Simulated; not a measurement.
# As4Ca4Sr4, PBE: a self-consistent calculation at fixed positions

Program: an electronic-structure code (development build), plane waves with its own PAW datasets. The cell is a known structure type with other elements put in, then strained and with its atoms displaced. It was generated, and needn't be a real material.

## Input

Lengths are in Å, energies in eV and positions fractional. Keys for the starting density, mixing and convergence are left out.

```yaml
crystal:
  lattice:
    - [8.363248, -0.163508, 0.049198]
    - [-0.100345, 4.941088, -0.04067]
    - [0.056582, -0.076217, 9.273257]
  atoms:
    - { symbol: As, position: [0.267396, 0.239268, 0.380392] }
    - { symbol: As, position: [0.253898, 0.797994, 0.876909] }
    - { symbol: As, position: [0.758087, 0.251257, 0.092549] }
    - { symbol: As, position: [0.734432, 0.760529, 0.627716] }
    - { symbol: Ca, position: [0.174042, 0.272579, 0.088927] }
    - { symbol: Ca, position: [0.340798, 0.751186, 0.569858] }
    - { symbol: Ca, position: [0.658469, 0.240281, 0.428002] }
    - { symbol: Ca, position: [0.850714, 0.742155, 0.902559] }
    - { symbol: Sr, position: [0.026241, 0.258774, 0.679605] }
    - { symbol: Sr, position: [0.483229, 0.775778, 0.167791] }
    - { symbol: Sr, position: [0.502743, 0.254528, 0.808926] }
    - { symbol: Sr, position: [0.955858, 0.738819, 0.318656] }
kpoints:
  mp_grid: { grid: [2, 4, 2], shift: [0.5, 0.5, 0.0] }
magnetization:
  spin_polarized: false
scf:
  occupations: { method: fermi_dirac }
  lower_state_search: "off"
hamiltonian:
  pseudopotentials: { kind: paw }
  xc: pbe
basis:
  ecutwfc: 420
```

## Result

- Free energy: -40878.0930 eV per cell, -3406.5078 eV per atom (its zero depends on the PAW datasets)
- Energy extrapolated to zero smearing: -40877.8708 eV per cell
- Valence electrons: 140
- k-points at the start of the run: 8
- Spin: not polarised

Electrons near each atom are the smooth valence density's integral over a sphere (radii in Å: As 1.40, Ca 1.40, Sr 1.40). The spheres may overlap, only waves up to 11 Å⁻¹ are summed, and the values aren't ionic charges.

| Atom | Electrons |
|---|---|
| As 1 | 13.97 |
| As 2 | 13.99 |
| As 3 | 13.93 |
| As 4 | 14.01 |
| Ca 5 | 8.45 |
| Ca 6 | 8.46 |
| Ca 7 | 8.43 |
| Ca 8 | 8.48 |
| Sr 9 | 8.02 |
| Sr 10 | 8.02 |
| Sr 11 | 8.04 |
| Sr 12 | 8.01 |

Long-wave Fourier components of the smooth valence density, as its integral over the cell times exp(-iG·r), in electrons:

| h k l | d, Å | Re | Im |
|---|---|---|---|
| 0 0 1 | 9.272 | 0.61 | 3.48 |
| 1 0 0 | 8.358 | -3.30 | -0.56 |
| 1 0 1 | 6.244 | 3.01 | 0.57 |
| 1 0 -1 | 6.173 | 5.95 | 0.73 |
| 0 1 0 | 4.938 | 4.62 | -0.59 |
| 0 0 2 | 4.636 | 3.64 | 0.11 |
| 0 1 -1 | 4.388 | 23.6 | -2.61 |
| 0 1 1 | 4.329 | -22.4 | 1.03 |
| 1 -1 0 | 4.327 | -0.38 | -3.21 |
| 1 1 0 | 4.179 | -5.23 | -2.81 |
| 2 0 0 | 4.179 | -36.1 | 5.44 |
| 1 0 2 | 4.074 | 22.6 | 2.91 |
| 1 0 -2 | 4.034 | -26.0 | 1.32 |
| 1 -1 1 | 3.952 | -15.4 | -1.48 |

This state isn't known to be the ground state.
